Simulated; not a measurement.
# Bi2Cd2C2S4, r2SCAN0: a self-consistent calculation at fixed positions

Program: an electronic-structure code (development build), plane waves with its own PAW datasets. The cell is a known structure type with other elements put in, then strained and with its atoms displaced. It was generated, and needn't be a real material.

## Input

Lengths are in Å, energies in eV and positions fractional. Keys for the starting density, mixing and convergence are left out.

```yaml
crystal:
  lattice:
    - [-0.01108, 3.7556, 0.018633]
    - [6.067666, -1.895719, -0.071558]
    - [0.259128, -0.044999, -9.119252]
  atoms:
    - { symbol: Bi, position: [0.232607, 0.576285, 0.307659] }
    - { symbol: Bi, position: [0.67254, 0.442371, 0.688624] }
    - { symbol: Cd, position: [0.967409, 0.982055, 0.51348] }
    - { symbol: Cd, position: [0.960904, 0.987697, 0.996796] }
    - { symbol: C, position: [0.622136, 0.259488, 0.063917] }
    - { symbol: C, position: [0.368367, 0.705593, 0.915857] }
    - { symbol: S, position: [0.924696, 0.8458, 0.257766] }
    - { symbol: S, position: [0.070545, 0.171766, 0.746714] }
    - { symbol: S, position: [0.298333, 0.715364, 0.567453] }
    - { symbol: S, position: [0.629428, 0.290359, 0.450683] }
kpoints:
  mp_grid: { grid: [3, 2, 1], shift: [0, 0, 0] }
magnetization:
  spin_polarized: false
scf:
  occupations: { method: fermi_dirac }
hamiltonian:
  pseudopotentials: { kind: paw }
  xc: r2scan0
basis:
  ecutwfc: 500
```

## Result

The hybrid ran on the mesh above. Its free energy and density were then corrected to a 5×3×2 mesh, by adding the change that an r2SCAN run showed between the two meshes.

- Free energy: -45465.0965 eV per cell, -4546.5096 eV per atom (its zero depends on the PAW datasets)
- Valence electrons: 102
- k-points at the start of the run: 4
- Spin: not polarised

Electrons near each atom are the smooth valence density's integral over a sphere (radii in Å: Bi 1.40, Cd 1.40, C 1.06, S 1.32). The spheres may overlap, only waves up to 11 Å⁻¹ are summed, and the values aren't ionic charges.

| Atom | Electrons |
|---|---|
| Bi 1 | 12.84 |
| Bi 2 | 12.92 |
| Cd 3 | 18.92 |
| Cd 4 | 18.72 |
| C 5 | 2.98 |
| C 6 | 2.99 |
| S 7 | 5.59 |
| S 8 | 5.58 |
| S 9 | 5.59 |
| S 10 | 5.54 |

Long-wave Fourier components of the smooth valence density, as its integral over the cell times exp(-iG·r), in electrons:

| h k l | d, Å | Re | Im |
|---|---|---|---|
| 0 0 1 | 9.116 | -13.8 | 2.89 |
| 0 1 0 | 6.058 | 14.5 | 4.30 |
| 0 1 1 | 5.138 | 19.0 | -0.66 |
| 0 1 -1 | 4.958 | -1.58 | -1.64 |
| 0 0 2 | 4.558 | 18.3 | -2.49 |
| 0 1 2 | 3.712 | 32.4 | -0.56 |
| 1 -1 0 | 3.593 | 23.7 | 1.84 |
| 1 0 0 | 3.581 | 25.0 | 4.84 |
| 0 1 -2 | 3.576 | 41.7 | 2.75 |
| 1 -1 -1 | 3.366 | -5.45 | -3.10 |
| 1 0 1 | 3.336 | -8.45 | -1.68 |
| 1 0 -1 | 3.331 | 10.1 | 4.25 |
| 1 -1 1 | 3.319 | 10.5 | 9.07 |
| 0 0 3 | 3.039 | 13.6 | 5.19 |

This state isn't known to be the ground state.
